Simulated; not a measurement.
# TlSe2W, r2SCAN: a self-consistent calculation at fixed positions

Program: an electronic-structure code (development build), plane waves with its own PAW datasets. The cell is a known structure type with other elements put in, at an estimated volume. It was generated, and needn't be a real material.

## Input

Lengths are in Å, energies in eV and positions fractional. Keys for the starting density, mixing and convergence are left out.

```yaml
crystal:
  lattice:
    - [3.727515, 0.0, 0.0]
    - [-1.863758, 3.228125, 0.0]
    - [-1.863758, 1.076038, 7.698057]
  atoms:
    - { symbol: Tl, position: [0.1667, 0.8333, 0.5001] }
    - { symbol: Se, position: [0.39, 0.61, 0.17] }
    - { symbol: W, position: [0.0, 0.0, 0.0] }
    - { symbol: Se, position: [0.61, 0.39, 0.83] }
kpoints:
  mp_grid: { grid: [6, 6, 3], shift: [0.0, 0.0, 0.5] }
magnetization:
  spin_polarized: false
scf:
  occupations: { method: fermi_dirac }
  lower_state_search: "off"
hamiltonian:
  pseudopotentials: { kind: paw }
  xc: r2scan
basis:
  ecutwfc: 500
```

## Result

- Free energy: -32812.2316 eV per cell, -8203.0579 eV per atom (its zero depends on the PAW datasets)
- Energy extrapolated to zero smearing: -32812.1567 eV per cell
- Valence electrons: 59
- k-points at the start of the run: 34
- Spin: not polarised

Electrons near each atom are the smooth valence density's integral over a sphere (radii in Å: Tl 1.40, Se 1.40, W 1.40). The spheres may overlap, only waves up to 11 Å⁻¹ are summed, and the values aren't ionic charges.

| Atom | Electrons |
|---|---|
| Tl 1 | 11.19 |
| Se 2 | 15.34 |
| W 3 | 12.55 |
| Se 4 | 15.35 |

Long-wave Fourier components of the smooth valence density, as its integral over the cell times exp(-iG·r), in electrons:

| h k l | d, Å | Re | Im |
|---|---|---|---|
| 0 0 1 | 7.698 | 15.3 | 0.01 |
| 0 0 2 | 3.849 | 4.40 | -0.01 |
| 0 1 0 | 3.197 | -5.94 | 6.38 |
| 1 -1 -1 | 3.197 | -5.94 | 6.38 |
| 1 0 0 | 3.197 | -5.94 | -6.38 |
| 0 1 1 | 3.109 | 8.26 | -6.22 |
| 1 0 -1 | 3.109 | 8.26 | 6.22 |
| 1 -1 0 | 3.109 | 8.26 | -6.22 |
| 0 1 -1 | 2.818 | -15.8 | -5.60 |
| 1 -1 -2 | 2.818 | -15.8 | -5.60 |
| 1 0 1 | 2.818 | -15.8 | 5.60 |
| 0 1 2 | 2.646 | 28.2 | 5.19 |
| 1 -1 1 | 2.646 | 28.2 | 5.19 |
| 1 0 -2 | 2.646 | 28.2 | -5.19 |

This state isn't known to be the ground state.
